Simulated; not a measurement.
# LaCdGa3, HSE06 with spin-orbit coupling: a self-consistent calculation at fixed positions

Program: an electronic-structure code (development build), plane waves with its own PAW datasets. The cell is a known structure type with other elements put in, then strained and with its atoms displaced. It was generated, and needn't be a real material.

## Input

Lengths are in Å, energies in eV and positions fractional. Keys for the starting density, mixing and convergence are left out.

```yaml
crystal:
  lattice:
    - [-0.007617, 4.336864, 0.056611]
    - [4.430298, -0.007617, -0.060163]
    - [2.28471, 2.095585, -5.489241]
  atoms:
    - { symbol: La, position: [0.163236, 0.142492, 0.719727] }
    - { symbol: Cd, position: [0.52129, 0.513415, 0.959297] }
    - { symbol: Ga, position: [0.899153, 0.359058, 0.236686] }
    - { symbol: Ga, position: [0.367088, 0.899827, 0.239475] }
    - { symbol: Ga, position: [0.760755, 0.756019, 0.503437] }
kpoints:
  mp_grid: { grid: [3, 3, 2], shift: [0, 0, 0] }
magnetization:
  noncollinear: true
  spin_orbit: true
scf:
  occupations: { method: fermi_dirac }
hamiltonian:
  pseudopotentials: { kind: paw_fr }
  xc: hse06
basis:
  ecutwfc: 420
```

## Result

The hybrid ran on the mesh above. Its free energy and density were then corrected to a 5×5×4 mesh, by adding the change that a PBE run showed between the two meshes.

- Free energy: -25861.0061 eV per cell, -5172.2012 eV per atom (its zero depends on the PAW datasets)
- Valence electrons: 70
- k-points at the start of the run: 10
- Spin: spinor wavefunctions, with every site's spin moment under 0.01 μB

Electrons near each atom are the smooth valence density's integral over a sphere (radii in Å: La 1.40, Cd 1.40, Ga 1.40). The spheres may overlap, only waves up to 11 Å⁻¹ are summed, and the values aren't ionic charges.

| Atom | Electrons |
|---|---|
| La 1 | 8.13 |
| Cd 2 | 19.06 |
| Ga 3 | 12.07 |
| Ga 4 | 12.08 |
| Ga 5 | 12.22 |

Long-wave Fourier components of the smooth valence density, as its integral over the cell times exp(-iG·r), in electrons:

| h k l | d, Å | Re | Im |
|---|---|---|---|
| 0 0 1 | 5.485 | 5.73 | -10.5 |
| 0 1 1 | 4.146 | -14.4 | -10.7 |
| 0 1 0 | 4.069 | -9.87 | 5.21 |
| 1 0 0 | 4.068 | -10.5 | 5.91 |
| 1 0 1 | 3.997 | -13.6 | -9.76 |
| 1 -1 0 | 3.103 | 9.00 | -1.07 |
| 1 1 1 | 3.094 | 8.40 | -1.24 |
| 0 1 2 | 2.858 | -16.3 | 6.77 |
| 1 0 -1 | 2.831 | -14.1 | -3.94 |
| 0 1 -1 | 2.783 | -13.6 | -4.73 |
| 1 0 2 | 2.761 | -14.6 | 6.86 |
| 1 -1 -1 | 2.745 | 0.69 | -23.6 |
| 0 0 2 | 2.742 | -0.42 | 1.99 |
| 1 1 2 | 2.695 | 2.12 | 25.1 |

This state isn't known to be the ground state.
